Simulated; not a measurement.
# NaBa2ReO6, PBE: a self-consistent calculation at fixed positions

Program: an electronic-structure code (development build), plane waves with its own PAW datasets. The cell is disordered. It was generated, and needn't be a real material.

## Input

Lengths are in Å, energies in eV and positions fractional. Keys for the starting density, mixing and convergence are left out.

```yaml
crystal:
  lattice:
    - [4.769286, 0.256229, 0.707121]
    - [0.586408, 4.90264, 0.627044]
    - [-0.04123, 1.411281, 6.44653]
  atoms:
    - { symbol: Na, position: [0.409459, 0.188416, 0.035806] }
    - { symbol: Ba, position: [0.969302, 0.277307, 0.7118] }
    - { symbol: Ba, position: [0.526692, 0.543836, 0.305345] }
    - { symbol: Re, position: [0.684303, 0.897643, 0.552221] }
    - { symbol: O, position: [0.102416, 0.727437, 0.850442] }
    - { symbol: O, position: [0.483754, 0.220738, 0.690212] }
    - { symbol: O, position: [0.130573, 0.864537, 0.04453] }
    - { symbol: O, position: [0.430777, 0.716999, 0.905895] }
    - { symbol: O, position: [0.974193, 0.468721, 0.056743] }
    - { symbol: O, position: [0.3665, 0.559663, 0.723265] }
kpoints:
  mp_grid: { grid: [4, 4, 3], shift: [0.5, 0.5, 0.5] }
magnetization:
  spin_polarized: false
scf:
  occupations: { method: fermi_dirac }
  lower_state_search: "off"
hamiltonian:
  pseudopotentials: { kind: paw }
  xc: pbe
basis:
  ecutwfc: 420
```

## Result

- Free energy: -27637.4008 eV per cell, -2763.7401 eV per atom (its zero depends on the PAW datasets)
- Energy extrapolated to zero smearing: -27637.2535 eV per cell
- Valence electrons: 80
- k-points at the start of the run: 24
- Spin: not polarised

Electrons near each atom are the smooth valence density's integral over a sphere (radii in Å: Na 1.40, Ba 1.40, Re 1.40, O 0.95). The spheres may overlap, only waves up to 11 Å⁻¹ are summed, and the values aren't ionic charges.

| Atom | Electrons |
|---|---|
| Na 1 | 8.59 |
| Ba 2 | 7.62 |
| Ba 3 | 7.56 |
| Re 4 | 13.44 |
| O 5 | 5.52 |
| O 6 | 5.69 |
| O 7 | 5.53 |
| O 8 | 5.54 |
| O 9 | 5.49 |
| O 10 | 5.58 |

Long-wave Fourier components of the smooth valence density, as its integral over the cell times exp(-iG·r), in electrons:

| h k l | d, Å | Re | Im |
|---|---|---|---|
| 0 0 1 | 6.196 | 6.99 | 17.3 |
| 1 0 0 | 4.723 | -11.6 | -4.11 |
| 0 1 0 | 4.642 | -2.22 | 5.15 |
| 0 1 1 | 4.445 | -5.68 | 1.50 |
| 1 0 1 | 3.936 | 10.3 | -19.1 |
| 1 1 1 | 3.636 | -1.54 | -2.02 |
| 1 0 -1 | 3.598 | 4.32 | -17.0 |
| 1 1 0 | 3.586 | -1.73 | 7.72 |
| 0 1 -1 | 3.256 | -4.01 | -1.63 |
| 0 0 2 | 3.098 | 6.77 | -9.32 |
| 1 -1 0 | 3.090 | -2.14 | 1.90 |
| 0 1 2 | 3.058 | 1.90 | -1.28 |
| 1 -1 -1 | 2.945 | -0.79 | -12.0 |
| 1 1 2 | 2.822 | -8.23 | 13.8 |

This state isn't known to be the ground state.
